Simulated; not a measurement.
# C5ONH7, PBE: a self-consistent calculation at fixed positions

Program: an electronic-structure code (development build), plane waves with its own PAW datasets. The system is an isolated atom, molecule or cluster in a periodic box.

## Input

Lengths are in Å, energies in eV and positions fractional. Keys for the starting density, mixing and convergence are left out.

```yaml
crystal:
  lattice:
    - [10.521658, 0.0, 0.0]
    - [0.0, 12.11197, 0.0]
    - [0.0, 0.0, 10.448863]
  atoms:
    - { symbol: C, position: [0.414561422, 0.377141019, 0.538368107] }
    - { symbol: C, position: [0.512841321, 0.469176449, 0.532337512] }
    - { symbol: O, position: [0.581026892, 0.470177645, 0.64943037] }
    - { symbol: C, position: [0.43956044, 0.579917697, 0.518156153] }
    - { symbol: C, position: [0.479105373, 0.624629877, 0.404155631] }
    - { symbol: "N", position: [0.57621739, 0.550314872, 0.346963818] }
    - { symbol: C, position: [0.595651848, 0.459391359, 0.413280987] }
    - { symbol: H, position: [0.344563305, 0.38993751, 0.466127061] }
    - { symbol: H, position: [0.374631125, 0.368161832, 0.632913082] }
    - { symbol: H, position: [0.464000935, 0.299321851, 0.515182141] }
    - { symbol: H, position: [0.630375971, 0.399473019, 0.653036182] }
    - { symbol: H, position: [0.377870834, 0.614151374, 0.577897403] }
    - { symbol: H, position: [0.450843269, 0.700678149, 0.366815871] }
    - { symbol: H, position: [0.655436695, 0.398796704, 0.391293003] }
kpoints:
  mp_grid: { grid: [1, 1, 1], shift: [0.0, 0.0, 0.0] }
magnetization:
  spin_polarized: false
scf:
  occupations: { method: fermi_dirac }
  lower_state_search: "off"
hamiltonian:
  pseudopotentials: { kind: paw }
  xc: pbe
basis:
  ecutwfc: 420
```

## Result

- Free energy: -2314.8086 eV per cell, -165.3435 eV per atom (its zero depends on the PAW datasets)
- Energy extrapolated to zero smearing: -2314.8086 eV per cell
- Valence electrons: 38
- k-points at the start of the run: 1
- Spin: not polarised

Electrons near each atom are the smooth valence density's integral over a sphere (radii in Å: C 1.06, O 0.95, N 1.02, H 0.66). The spheres may overlap, only waves up to 11 Å⁻¹ are summed, and the values aren't ionic charges.

| Atom | Electrons |
|---|---|
| C 1 | 4.68 |
| C 2 | 4.83 |
| O 3 | 5.93 |
| C 4 | 4.62 |
| C 5 | 4.60 |
| N 6 | 5.28 |
| C 7 | 4.81 |
| H 8 | 0.90 |
| H 9 | 0.88 |
| H 10 | 0.87 |
| H 11 | 0.97 |
| H 12 | 0.99 |
| H 13 | 0.92 |
| H 14 | 0.99 |

Long-wave Fourier components of the smooth valence density, as its integral over the cell times exp(-iG·r), in electrons:

| h k l | d, Å | Re | Im |
|---|---|---|---|
| 0 1 0 | 12.112 | -31.2 | -1.06 |
| 1 0 0 | 10.522 | -31.9 | 2.61 |
| 0 0 1 | 10.449 | -29.0 | -0.81 |
| 1 1 0 | 7.943 | 26.5 | -3.69 |
| 1 -1 0 | 7.943 | 26.0 | -3.90 |
| 0 1 1 | 7.912 | 28.1 | 1.52 |
| 0 1 -1 | 7.912 | 19.0 | 1.14 |
| 1 0 1 | 7.414 | 25.8 | 0.66 |
| 1 0 -1 | 7.414 | 23.2 | -0.96 |
| 1 1 1 | 6.323 | -25.0 | 0.67 |
| 1 1 -1 | 6.323 | -14.8 | 0.94 |
| 1 -1 1 | 6.323 | -16.7 | 1.62 |
| 1 -1 -1 | 6.323 | -22.8 | 2.04 |
| 0 2 0 | 6.056 | 16.6 | 1.69 |

This state isn't known to be the ground state.
